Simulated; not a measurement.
# Y2P4Cu2, a composed functional: a self-consistent calculation at fixed positions

Program: an electronic-structure code (development build), plane waves with its own PAW datasets. The cell is a known structure type with other elements put in, then strained and with its atoms displaced. It was generated, and needn't be a real material.

## Input

Lengths are in Å, energies in eV and positions fractional. Keys for the starting density, mixing and convergence are left out.

```yaml
crystal:
  lattice:
    - [3.670345, -0.035728, 0.012911]
    - [-0.035728, 3.79558, -0.022562]
    - [0.032813, -0.057339, 9.312708]
  atoms:
    - { symbol: "Y", position: [0.200142, 0.278333, 0.236025] }
    - { symbol: "Y", position: [0.711884, 0.734499, 0.751656] }
    - { symbol: P, position: [0.730828, 0.239917, 0.998538] }
    - { symbol: P, position: [0.220948, 0.708807, 0.973291] }
    - { symbol: P, position: [0.786767, 0.716847, 0.309086] }
    - { symbol: P, position: [0.167137, 0.250603, 0.65076] }
    - { symbol: Cu, position: [0.705182, 0.257375, 0.510323] }
    - { symbol: Cu, position: [0.24748, 0.801317, 0.517382] }
kpoints:
  mp_grid: { grid: [5, 5, 2], shift: [0.5, 0.0, 0.5] }
magnetization:
  spin_polarized: false
scf:
  occupations: { method: fermi_dirac, width: 0.0721 }
  lower_state_search: "off"
hamiltonian:
  pseudopotentials: { kind: paw }
  xc: { exchange: { rpw86: 0.78, slater: 0.22 }, correlation: pbe }
basis:
  ecutwfc: 420
```

## Result

- Free energy: -23971.0725 eV per cell, -2996.3841 eV per atom (its zero depends on the PAW datasets)
- Energy extrapolated to zero smearing: -23971.0590 eV per cell
- Valence electrons: 80
- k-points at the start of the run: 25
- Spin: not polarised

Electrons near each atom are the smooth valence density's integral over a sphere (radii in Å: Y 1.40, P 1.39, Cu 1.40). The spheres may overlap, only waves up to 11 Å⁻¹ are summed, and the values aren't ionic charges.

| Atom | Electrons |
|---|---|
| Y 1 | 9.18 |
| Y 2 | 9.12 |
| P 3 | 4.45 |
| P 4 | 4.49 |
| P 5 | 4.78 |
| P 6 | 5.20 |
| Cu 7 | 19.02 |
| Cu 8 | 19.00 |

Long-wave Fourier components of the smooth valence density, as its integral over the cell times exp(-iG·r), in electrons:

| h k l | d, Å | Re | Im |
|---|---|---|---|
| 0 0 1 | 9.312 | -31.0 | 3.48 |
| 0 0 2 | 4.656 | 20.4 | -6.80 |
| 0 1 0 | 3.795 | 1.38 | -0.84 |
| 1 0 0 | 3.670 | -1.58 | -0.17 |
| 0 1 -1 | 3.529 | 4.54 | -0.55 |
| 0 1 1 | 3.500 | -13.6 | 2.19 |
| 1 0 1 | 3.422 | -3.35 | -2.57 |
| 1 0 -1 | 3.406 | 10.2 | 3.54 |
| 0 0 3 | 3.104 | -23.0 | 9.94 |
| 0 1 -2 | 2.959 | 8.52 | -0.78 |
| 0 1 2 | 2.924 | 2.05 | -3.04 |
| 1 0 2 | 2.892 | -8.79 | -1.38 |
| 1 0 -2 | 2.873 | -0.37 | -0.88 |
| 1 -1 0 | 2.664 | -17.8 | -6.10 |

This state isn't known to be the ground state.
